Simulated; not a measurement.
# Li2Pd2Sn2, revPBE: a self-consistent calculation at fixed positions

Program: an electronic-structure code (development build), plane waves with its own PAW datasets. The cell is a known structure type with other elements put in, then strained and with its atoms displaced. It was generated, and needn't be a real material.

## Input

Lengths are in Å, energies in eV and positions fractional. Keys for the starting density, mixing and convergence are left out.

```yaml
crystal:
  lattice:
    - [2.293797, 4.027402, 0.044703]
    - [-2.270141, 4.013744, 0.067717]
    - [-0.029746, 0.083891, 5.953364]
  atoms:
    - { symbol: Li, position: [0.011446, 0.002116, 0.001683] }
    - { symbol: Li, position: [0.993685, 0.990171, 0.494654] }
    - { symbol: Pd, position: [0.331156, 0.345472, 0.245397] }
    - { symbol: Pd, position: [0.655947, 0.683834, 0.741489] }
    - { symbol: Sn, position: [0.678457, 0.652797, 0.256072] }
    - { symbol: Sn, position: [0.340944, 0.335392, 0.744309] }
kpoints:
  mp_grid: { grid: [5, 5, 3], shift: [0.0, 0.0, 0.5] }
magnetization:
  spin_polarized: false
scf:
  occupations: { method: fermi_dirac }
  lower_state_search: "off"
hamiltonian:
  pseudopotentials: { kind: paw }
  xc: revpbe
basis:
  ecutwfc: 420
```

## Result

- Free energy: -26431.0099 eV per cell, -4405.1683 eV per atom (its zero depends on the PAW datasets)
- Energy extrapolated to zero smearing: -26430.9662 eV per cell
- Valence electrons: 70
- k-points at the start of the run: 38
- Spin: not polarised

Electrons near each atom are the smooth valence density's integral over a sphere (radii in Å: Li 1.40, Pd 1.40, Sn 1.40). The spheres may overlap, only waves up to 11 Å⁻¹ are summed, and the values aren't ionic charges.

| Atom | Electrons |
|---|---|
| Li 1 | 2.66 |
| Li 2 | 2.70 |
| Pd 3 | 17.35 |
| Pd 4 | 17.35 |
| Sn 5 | 12.29 |
| Sn 6 | 12.29 |

Long-wave Fourier components of the smooth valence density, as its integral over the cell times exp(-iG·r), in electrons:

| h k l | d, Å | Re | Im |
|---|---|---|---|
| 0 0 1 | 5.951 | -1.27 | -0.13 |
| 1 1 0 | 4.019 | -18.8 | 0.97 |
| 1 0 0 | 3.979 | -20.0 | -0.08 |
| 0 1 0 | 3.958 | -19.9 | 0.96 |
| 1 1 1 | 3.375 | 6.83 | -0.31 |
| 0 1 1 | 3.331 | -6.63 | 1.44 |
| 1 0 1 | 3.316 | -5.50 | -3.03 |
| 1 0 -1 | 3.300 | 6.51 | 0.76 |
| 1 1 -1 | 3.288 | -5.74 | 1.37 |
| 0 1 -1 | 3.262 | 7.39 | -3.53 |
| 0 0 2 | 2.976 | -35.6 | -1.80 |
| 1 1 2 | 2.424 | 19.1 | 0.19 |
| 0 1 2 | 2.405 | 19.1 | 0.28 |
| 1 0 2 | 2.389 | 18.8 | 0.93 |

This state isn't known to be the ground state.
